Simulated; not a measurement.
# O6ZrSr2Ni, HSE06: a self-consistent calculation at fixed positions

Program: an electronic-structure code (development build), plane waves with its own PAW datasets. The cell is a known structure type with other elements put in, at an estimated volume. It was generated, and needn't be a real material.

## Input

Lengths are in Å, energies in eV and positions fractional. Keys for the starting density, mixing and convergence are left out.

```yaml
crystal:
  lattice:
    - [0.0, 5.575425, 0.0]
    - [5.575425, 0.0, 0.0]
    - [2.787713, 2.787713, -3.969597]
  atoms:
    - { symbol: O, position: [0.227, 0.289, 0.0] }
    - { symbol: O, position: [0.289, 0.773, 0.0] }
    - { symbol: O, position: [0.773, 0.711, 0.0] }
    - { symbol: O, position: [0.711, 0.227, 0.0] }
    - { symbol: O, position: [0.255, 0.255, 0.49] }
    - { symbol: O, position: [0.745, 0.745, 0.51] }
    - { symbol: Zr, position: [0.5, 0.5, 0.0] }
    - { symbol: Sr, position: [0.75, 0.25, 0.5] }
    - { symbol: Sr, position: [0.25, 0.75, 0.5] }
    - { symbol: Ni, position: [0.0, 0.0, 0.0] }
kpoints:
  mp_grid: { grid: [2, 2, 3], shift: [0, 0, 0] }
magnetization:
  spin_polarized: false
scf:
  occupations: { method: fermi_dirac, width: 0.1309 }
hamiltonian:
  pseudopotentials: { kind: paw }
  xc: hse06
basis:
  ecutwfc: 420
```

## Result

The hybrid ran on the mesh above. Its free energy and density were then corrected to a 4×4×5 mesh, by adding the change that a PBE run showed between the two meshes.

- Free energy: -20527.9979 eV per cell, -2052.7998 eV per atom (its zero depends on the PAW datasets)
- Valence electrons: 86
- k-points at the start of the run: 8
- Spin: not polarised

Electrons near each atom are the smooth valence density's integral over a sphere (radii in Å: O 0.95, Zr 1.40, Sr 1.40, Ni 1.38). The spheres may overlap, only waves up to 11 Å⁻¹ are summed, and the values aren't ionic charges.

| Atom | Electrons |
|---|---|
| O 1 | 5.75 |
| O 2 | 5.75 |
| O 3 | 5.75 |
| O 4 | 5.75 |
| O 5 | 5.74 |
| O 6 | 5.74 |
| Zr 7 | 11.53 |
| Sr 8 | 8.02 |
| Sr 9 | 8.02 |
| Ni 10 | 17.68 |

Long-wave Fourier components of the smooth valence density, as its integral over the cell times exp(-iG·r), in electrons:

| h k l | d, Å | Re | Im |
|---|---|---|---|
| 0 1 0 | 4.563 | 5.65 | 0.00 |
| 1 0 0 | 4.563 | 5.64 | 0.00 |
| 0 1 1 | 4.563 | 5.65 | 0.00 |
| 1 0 1 | 4.563 | 5.65 | 0.00 |
| 0 0 1 | 3.970 | 20.6 | 0.00 |
| 1 1 1 | 3.942 | 19.8 | 0.00 |
| 1 -1 0 | 3.942 | 19.8 | 0.00 |
| 1 1 0 | 2.797 | 17.5 | 0.00 |
| 1 1 2 | 2.797 | 17.5 | 0.00 |
| 1 -1 1 | 2.797 | 17.5 | 0.00 |
| 1 -1 -1 | 2.797 | 17.5 | 0.00 |
| 0 2 1 | 2.788 | 19.4 | 0.00 |
| 2 0 1 | 2.788 | 19.4 | 0.00 |
| 0 1 2 | 2.391 | 7.41 | 0.00 |

This state isn't known to be the ground state.
